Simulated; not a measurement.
# Bi4Ce2Au2, r2SCAN +U: a self-consistent calculation at fixed positions

Program: an electronic-structure code (development build), plane waves with its own PAW datasets. The cell matches entry 1561798 of the Crystallography Open Database, at 1.013 times its volume per atom.

## Input

Lengths are in Å, energies in eV and positions fractional. Keys for the starting density, mixing and convergence are left out.

```yaml
crystal:
  lattice:
    - [4.63828288, 0.0, 0.0]
    - [0.0, 4.63828288, 0.0]
    - [0.0, 0.0, 9.95940455]
  atoms:
    - { symbol: Bi, position: [0.25, 0.25, 0.8189] }
    - { symbol: Bi, position: [0.75, 0.75, 0.1811] }
    - { symbol: Ce, position: [0.75, 0.75, 0.7615], spin: 1.0 }
    - { symbol: Ce, position: [0.25, 0.25, 0.2385], spin: 1.0 }
    - { symbol: Bi, position: [0.75, 0.25, 0.5] }
    - { symbol: Bi, position: [0.25, 0.75, 0.5] }
    - { symbol: Au, position: [0.75, 0.25, 0.0] }
    - { symbol: Au, position: [0.25, 0.75, 0.0] }
kpoints:
  mp_grid: { grid: [4, 4, 2], shift: [0.0, 0.0, 0.5] }
magnetization:
  spin_polarized: true
scf:
  occupations: { method: fermi_dirac }
hamiltonian:
  pseudopotentials: { kind: paw }
  xc: r2scan
  hubbard:
    projectors: all-electron-ortho-atomic
    sites: [{ species: Ce, l: f, u_eff: 3.25 }]
basis:
  ecutwfc: 500
```

## Result

- Free energy: -89155.2600 eV per cell, -11144.4075 eV per atom (its zero depends on the PAW datasets)
- Energy extrapolated to zero smearing: -89155.2155 eV per cell
- Valence electrons: 122
- k-points at the start of the run: 16 (the crystal's symmetry wasn't imposed)
- Spin: collinear
- Total spin moment of the cell: about 2.0 μB

Electrons near each atom are the smooth valence density's integral over a sphere (radii in Å: Bi 1.40, Ce 1.40, Au 1.40). The spheres may overlap, only waves up to 11 Å⁻¹ are summed, and the values aren't ionic charges. The spin moments are the program's own, from other spheres that don't overlap.

| Atom | Electrons | Spin moment, μB |
|---|---|---|
| Bi 1 | 12.96 | -0.01 |
| Bi 2 | 12.96 | -0.01 |
| Ce 3 | 9.28 | 1.01 |
| Ce 4 | 9.28 | 1.01 |
| Bi 5 | 12.89 | -0.01 |
| Bi 6 | 12.89 | -0.01 |
| Au 7 | 17.91 | -0.01 |
| Au 8 | 17.91 | -0.01 |

Long-wave Fourier components of the smooth valence density, as the integral over the cell of the density times exp(-iG·r), in electrons:

| h k l | d, Å | Re | Im |
|---|---|---|---|
| 0 0 1 | 9.959 | 21.5 | 0.00 |
| 0 0 2 | 4.980 | 23.8 | 0.00 |
| 0 1 1 | 4.205 | 5.16 | 0.00 |
| 0 1 -1 | 4.205 | -5.16 | 0.00 |
| 1 0 1 | 4.205 | 5.15 | 0.00 |
| 1 0 -1 | 4.205 | -5.15 | 0.00 |
| 0 1 2 | 3.394 | 12.0 | 0.00 |
| 0 1 -2 | 3.394 | -12.0 | 0.00 |
| 1 0 2 | 3.394 | 12.0 | 0.00 |
| 1 0 -2 | 3.394 | -12.0 | 0.00 |
| 0 0 3 | 3.320 | -11.1 | 0.00 |
| 1 1 0 | 3.280 | 15.0 | 0.00 |
| 1 -1 0 | 3.280 | -15.0 | 0.00 |
| 1 1 1 | 3.115 | 0.22 | 0.00 |

This state isn't known to be the ground state. An open f shell has many self-consistent states, and a run often ends in a higher one.
